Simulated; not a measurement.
# Cu3Lu3Tb3, a composed functional: a self-consistent calculation at fixed positions

Program: an electronic-structure code (development build), plane waves with its own PAW datasets. The cell is a known structure type with other elements put in, then strained and with its atoms displaced. It was generated, and needn't be a real material.

## Input

Lengths are in Å, energies in eV and positions fractional. Keys for the starting density, mixing and convergence are left out.

```yaml
crystal:
  lattice:
    - [7.021055, 0.206369, -0.265655]
    - [-3.331806, 6.289564, 0.247595]
    - [-0.153054, 0.076351, 4.367208]
  atoms:
    - { symbol: Cu, position: [0.008758, 0.002408, 0.497549] }
    - { symbol: Lu, position: [0.265951, 0.993075, 0.984227] }
    - { symbol: Lu, position: [0.749405, 0.754433, 0.956075] }
    - { symbol: Lu, position: [0.049767, 0.245957, 0.027214] }
    - { symbol: Cu, position: [0.320002, 0.673457, 0.985757] }
    - { symbol: Cu, position: [0.655833, 0.335028, 0.014447] }
    - { symbol: Tb, position: [0.54298, 0.989433, 0.504531] }
    - { symbol: Tb, position: [0.460636, 0.454615, 0.511103] }
    - { symbol: Tb, position: [0.021529, 0.565358, 0.483161] }
kpoints:
  mp_grid: { grid: [3, 3, 4], shift: [0.5, 0.0, 0.0] }
magnetization:
  spin_polarized: false
scf:
  occupations: { method: gaussian, width: 0.0895 }
  lower_state_search: standard
hamiltonian:
  pseudopotentials: { kind: paw }
  xc: { exchange: r2scan, correlation: pbe }
basis:
  ecutwfc: 500
```

## Result

- Free energy: -93964.6940 eV per cell, -10440.5216 eV per atom (its zero depends on the PAW datasets)
- Energy extrapolated to zero smearing: -93964.6692 eV per cell
- Valence electrons: 189
- k-points at the start of the run: 19
- Spin: not polarised

Electrons near each atom are the smooth valence density's integral over a sphere (radii in Å: Cu 1.40, Lu 1.40, Tb 1.40). The spheres may overlap, only waves up to 11 Å⁻¹ are summed, and the values aren't ionic charges.

| Atom | Electrons |
|---|---|
| Cu 1 | 18.72 |
| Lu 2 | 23.21 |
| Lu 3 | 23.01 |
| Lu 4 | 23.05 |
| Cu 5 | 18.83 |
| Cu 6 | 18.61 |
| Tb 7 | 16.88 |
| Tb 8 | 16.88 |
| Tb 9 | 16.80 |

Long-wave Fourier components of the smooth valence density, as its integral over the cell times exp(-iG·r), in electrons:

| h k l | d, Å | Re | Im |
|---|---|---|---|
| 0 1 0 | 6.381 | 9.72 | 4.26 |
| 1 0 0 | 6.296 | 3.74 | -11.1 |
| 1 -1 0 | 5.989 | 11.1 | -2.62 |
| 0 0 1 | 4.356 | 33.3 | 3.75 |
| 1 1 0 | 3.735 | 9.06 | -20.2 |
| 1 -1 -1 | 3.668 | -0.21 | -7.17 |
| 1 0 -1 | 3.665 | -0.96 | 0.82 |
| 0 1 1 | 3.664 | -9.88 | 1.10 |
| 1 -2 0 | 3.543 | 12.7 | -9.29 |
| 0 1 -1 | 3.535 | 10.2 | -3.86 |
| 1 0 1 | 3.505 | -4.94 | -10.9 |
| 2 -1 0 | 3.499 | 24.0 | 30.1 |
| 1 -1 1 | 3.393 | 2.94 | 3.25 |
| 0 2 0 | 3.191 | 11.9 | 1.29 |

This state isn't known to be the ground state.
